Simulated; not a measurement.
# RhScF2, r2SCAN: a self-consistent calculation at fixed positions

Program: an electronic-structure code (development build), plane waves with its own PAW datasets. The cell is a known structure type with other elements put in, at an estimated volume. It was generated, and needn't be a real material.

## Input

Lengths are in Å, energies in eV and positions fractional. Keys for the starting density, mixing and convergence are left out.

```yaml
crystal:
  lattice:
    - [3.368836, 0.0, 0.0]
    - [-1.684418, 2.917501, 0.0]
    - [-1.684418, 0.9725, 5.317261]
  atoms:
    - { symbol: Rh, position: [0.0, 0.0, 0.0] }
    - { symbol: Sc, position: [0.5, 0.5, 0.5] }
    - { symbol: F, position: [0.25, 0.75, 0.75] }
    - { symbol: F, position: [0.75, 0.25, 0.25] }
kpoints:
  mp_grid: { grid: [6, 6, 4], shift: [0.5, 0.5, 0.5] }
magnetization:
  spin_polarized: false
scf:
  occupations: { method: fermi_dirac, width: 0.0514 }
  lower_state_search: "off"
hamiltonian:
  pseudopotentials: { kind: paw }
  xc: r2scan
basis:
  ecutwfc: 500
```

## Result

- Free energy: -10174.3154 eV per cell, -2543.5789 eV per atom (its zero depends on the PAW datasets)
- Energy extrapolated to zero smearing: -10174.2848 eV per cell
- Valence electrons: 42
- k-points at the start of the run: 42
- Spin: not polarised

Electrons near each atom are the smooth valence density's integral over a sphere (radii in Å: Rh 1.40, Sc 1.40, F 0.96). The spheres may overlap, only waves up to 11 Å⁻¹ are summed, and the values aren't ionic charges.

| Atom | Electrons |
|---|---|
| Rh 1 | 16.06 |
| Sc 2 | 9.43 |
| F 3 | 6.73 |
| F 4 | 6.73 |

Long-wave Fourier components of the smooth valence density, as its integral over the cell times exp(-iG·r), in electrons:

| h k l | d, Å | Re | Im |
|---|---|---|---|
| 0 0 1 | 5.317 | 5.79 | 0.00 |
| 0 1 0 | 2.870 | 4.43 | 0.00 |
| 1 0 0 | 2.870 | 4.43 | 0.00 |
| 1 -1 -1 | 2.870 | 4.43 | 0.00 |
| 0 1 1 | 2.740 | 5.52 | 0.00 |
| 1 0 -1 | 2.740 | 5.52 | 0.00 |
| 1 -1 0 | 2.740 | 5.52 | 0.00 |
| 0 0 2 | 2.659 | 5.17 | 0.00 |
| 1 0 1 | 2.355 | 22.8 | 0.00 |
| 1 -1 -2 | 2.355 | 22.8 | 0.00 |
| 0 1 -1 | 2.355 | 22.8 | 0.00 |
| 0 1 2 | 2.153 | 3.08 | 0.00 |
| 1 0 -2 | 2.153 | 3.08 | 0.00 |
| 1 -1 1 | 2.153 | 3.08 | 0.00 |

This state isn't known to be the ground state.
